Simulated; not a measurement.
# CuF3K, PBE +U with spin-orbit coupling: a self-consistent calculation at fixed positions

Program: an electronic-structure code (development build), plane waves with its own PAW datasets. The cell is a known structure type with other elements put in, at an estimated volume. It was generated, and needn't be a real material.

## Input

Lengths are in Å, energies in eV and positions fractional. Keys for the starting density, mixing and convergence are left out.

```yaml
crystal:
  lattice:
    - [4.13111, 0.0, 0.0]
    - [0.0, 4.13111, 0.0]
    - [0.0, 0.0, 4.13111]
  atoms:
    - { symbol: Cu, position: [0.5, 0.5, 0.5], spin: 1, spin_axis: [0.83298, -0.11046, -0.54216] }
    - { symbol: F, position: [0.5, 0.5, 0.0] }
    - { symbol: F, position: [0.0, 0.5, 0.5] }
    - { symbol: F, position: [0.5, 0.0, 0.5] }
    - { symbol: K, position: [0.0, 0.0, 0.0] }
kpoints:
  mp_grid: { grid: [4, 4, 4], shift: [0.5, 0.5, 0.5] }
magnetization:
  noncollinear: true
  spin_orbit: true
scf:
  occupations: { method: fermi_dirac }
hamiltonian:
  pseudopotentials: { kind: paw_fr }
  xc: pbe
  hubbard:
    projectors: all-electron-ortho-atomic
    sites: [{ species: Cu, l: d, u: 2.52, j: 0.48 }]
basis:
  ecutwfc: 420
```

## Result

- Free energy: -10590.0913 eV per cell, -2118.0183 eV per atom (its zero depends on the PAW datasets)
- Energy extrapolated to zero smearing: -10590.0771 eV per cell
- Valence electrons: 49
- k-points at the start of the run: 32
- Spin: spinor wavefunctions
- Total spin moment of the cell: about (0.8, -0.1, -0.5) μB

Electrons near each atom are the smooth valence density's integral over a sphere (radii in Å: Cu 1.40, F 0.96, K 1.40). The spheres may overlap, only waves up to 11 Å⁻¹ are summed, and the values aren't ionic charges. The spin moments are the program's own, under a smooth weight round each atom that overlaps its neighbours', so an atom can show some of a neighbour's spin and they needn't add up to the total.

| Atom | Electrons | Spin moment (x, y, z), μB |
|---|---|---|
| Cu 1 | 18.44 | 0.60, -0.08, -0.39 |
| F 2 | 6.68 | 0.10, -0.01, -0.07 |
| F 3 | 6.68 | 0.10, -0.01, -0.07 |
| F 4 | 6.68 | 0.10, -0.01, -0.07 |
| K 5 | 7.83 | 0.00, 0.00, 0.00 |

Eigenvalues of the Hubbard occupation matrices (spin and orbital together):

- Cu 1 3d: 0.65 0.66 0.99 0.99 1.00 1.00 1.00 1.00 1.00 1.00

Long-wave Fourier components of the smooth valence density, as the integral over the cell of the density times exp(-iG·r), in electrons:

| h k l | d, Å | Re | Im |
|---|---|---|---|
| 0 0 1 | 4.131 | -15.9 | 0.00 |
| 0 1 0 | 4.131 | -15.9 | 0.00 |
| 1 0 0 | 4.131 | -15.9 | 0.00 |
| 0 1 1 | 2.921 | 13.7 | 0.00 |
| 0 1 -1 | 2.921 | 13.7 | 0.00 |
| 1 0 1 | 2.921 | 13.7 | 0.00 |
| 1 0 -1 | 2.921 | 13.7 | 0.00 |
| 1 1 0 | 2.921 | 13.7 | 0.00 |
| 1 -1 0 | 2.921 | 13.7 | 0.00 |
| 1 1 1 | 2.385 | 5.22 | 0.00 |
| 1 1 -1 | 2.385 | 5.22 | 0.00 |
| 1 -1 1 | 2.385 | 5.22 | 0.00 |
| 1 -1 -1 | 2.385 | 5.22 | 0.00 |
| 0 0 2 | 2.066 | 27.1 | 0.00 |

This state isn't known to be the ground state.
